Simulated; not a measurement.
# B2Fe2Au, a composed functional +U: a self-consistent calculation at fixed positions

Program: an electronic-structure code (development build), plane waves with its own PAW datasets. The cell is a known structure type with other elements put in, then strained and with its atoms displaced. It was generated, and needn't be a real material.

## Input

Lengths are in Å, energies in eV and positions fractional. Keys for the starting density, mixing and convergence are left out.

```yaml
crystal:
  lattice:
    - [0.042311, 3.371873, -0.041659]
    - [3.437307, 0.042311, 0.027034]
    - [1.703712, 1.762719, -4.628622]
  atoms:
    - { symbol: B, position: [0.394841, 0.382103, 0.237754] }
    - { symbol: B, position: [0.61006, 0.609637, 0.775262] }
    - { symbol: Fe, position: [0.727201, 0.303102, 0.489124] }
    - { symbol: Fe, position: [0.237384, 0.745846, 0.499374] }
    - { symbol: Au, position: [0.992491, 0.971015, 0.020862] }
kpoints:
  mp_grid: { grid: [6, 6, 4], shift: [0.0, 0.0, 0.5] }
magnetization:
  spin_polarized: false
scf:
  occupations: { method: fermi_dirac }
  lower_state_search: "off"
hamiltonian:
  pseudopotentials: { kind: paw }
  xc: { exchange: { b88: 0.26, rpbe: 0.74 }, correlation: pbe }
  hubbard:
    projectors: all-electron-ortho-atomic
    sites: [{ species: Fe, l: d, u_eff: 6.57 }]
basis:
  ecutwfc: 420
```

## Result

- Free energy: -22441.6670 eV per cell, -4488.3334 eV per atom (its zero depends on the PAW datasets)
- Energy extrapolated to zero smearing: -22441.6290 eV per cell
- Valence electrons: 57
- k-points at the start of the run: 72
- Spin: not polarised

Electrons near each atom are the smooth valence density's integral over a sphere (radii in Å: B 1.15, Fe 1.40, Au 1.40). The spheres may overlap, only waves up to 11 Å⁻¹ are summed, and the values aren't ionic charges.

| Atom | Electrons |
|---|---|
| B 1 | 2.94 |
| B 2 | 2.81 |
| Fe 3 | 16.55 |
| Fe 4 | 16.50 |
| Au 5 | 17.87 |

Eigenvalues of the Hubbard occupation matrices (for one spin):

- Fe 3 3d: 0.28 0.51 0.85 0.88 0.93
- Fe 4 3d: 0.18 0.61 0.86 0.88 0.93

Long-wave Fourier components of the smooth valence density, as its integral over the cell times exp(-iG·r), in electrons:

| h k l | d, Å | Re | Im |
|---|---|---|---|
| 0 0 1 | 4.620 | -11.8 | -2.99 |
| 0 1 0 | 3.238 | 5.63 | 2.87 |
| 0 1 1 | 3.204 | 13.7 | 0.19 |
| 1 0 1 | 3.192 | 11.7 | -0.64 |
| 1 0 0 | 3.141 | 9.09 | 0.53 |
| 1 1 1 | 2.437 | -8.79 | 0.97 |
| 1 -1 0 | 2.376 | -7.86 | -6.36 |
| 0 1 -1 | 2.312 | 13.3 | 2.11 |
| 0 0 2 | 2.310 | 26.1 | -0.81 |
| 1 0 2 | 2.302 | 7.68 | -2.35 |
| 0 1 2 | 2.275 | 7.30 | -0.50 |
| 1 0 -1 | 2.246 | 9.16 | 1.40 |
| 1 1 2 | 2.161 | 26.0 | 0.28 |
| 1 1 0 | 2.150 | 25.6 | 1.07 |

This state isn't known to be the ground state.
